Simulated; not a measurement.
# Bi2Ni2, a composed functional: a self-consistent calculation at fixed positions

Program: an electronic-structure code (development build), plane waves with its own PAW datasets. The cell is a known structure type with other elements put in, at an estimated volume. It was generated, and needn't be a real material.

## Input

Lengths are in Å, energies in eV and positions fractional. Keys for the starting density, mixing and convergence are left out.

```yaml
crystal:
  lattice:
    - [4.568733, 0.0, 0.0]
    - [-2.284367, 3.956641, 0.0]
    - [0.0, 0.0, 5.713497]
  atoms:
    - { symbol: Bi, position: [0.3333, 0.6667, 0.25] }
    - { symbol: Bi, position: [0.6666, 0.3333, 0.75] }
    - { symbol: Ni, position: [0.0, 0.0, 0.0] }
    - { symbol: Ni, position: [0.0, 0.0, 0.5] }
kpoints:
  mp_grid: { grid: [3, 3, 2], shift: [0, 0, 0] }
magnetization:
  spin_polarized: false
scf:
  occupations: { method: fermi_dirac }
hamiltonian:
  pseudopotentials: { kind: paw }
  xc:
    exchange: pbe
    correlation: pbe
    exx: [{ coeff: 0.293, omega: 0.791 }, { coeff: 0.048 }]
basis:
  ecutwfc: 420
```

## Result

The hybrid ran on the mesh above. Its free energy and density were then corrected to a 5×5×3 mesh, by adding the change that a PBE run showed between the two meshes.

- Free energy: -36474.0050 eV per cell, -9118.5012 eV per atom (its zero depends on the PAW datasets)
- Valence electrons: 66
- k-points at the start of the run: 8
- Spin: not polarised

Electrons near each atom are the smooth valence density's integral over a sphere (radii in Å: Bi 1.40, Ni 1.38). The spheres may overlap, only waves up to 11 Å⁻¹ are summed, and the values aren't ionic charges.

| Atom | Electrons |
|---|---|
| Bi 1 | 12.68 |
| Bi 2 | 12.68 |
| Ni 3 | 17.21 |
| Ni 4 | 17.21 |

Long-wave Fourier components of the smooth valence density, as its integral over the cell times exp(-iG·r), in electrons:

| h k l | d, Å | Re | Im |
|---|---|---|---|
| 0 1 0 | 3.957 | 20.4 | 0.00 |
| 1 0 0 | 3.957 | 20.4 | 0.00 |
| 1 -1 0 | 3.957 | 20.4 | 0.00 |
| 0 1 1 | 3.253 | 14.7 | 0.00 |
| 0 1 -1 | 3.253 | -14.7 | 0.00 |
| 1 0 1 | 3.253 | -14.7 | 0.00 |
| 1 0 -1 | 3.253 | 14.7 | 0.00 |
| 1 -1 1 | 3.253 | 14.7 | 0.00 |
| 1 -1 -1 | 3.253 | -14.7 | 0.00 |
| 0 0 2 | 2.857 | 11.7 | 0.00 |
| 0 1 2 | 2.316 | 29.1 | 0.00 |
| 0 1 -2 | 2.316 | 29.1 | 0.00 |
| 1 0 2 | 2.316 | 29.1 | 0.00 |
| 1 0 -2 | 2.316 | 29.1 | 0.00 |

This state isn't known to be the ground state.
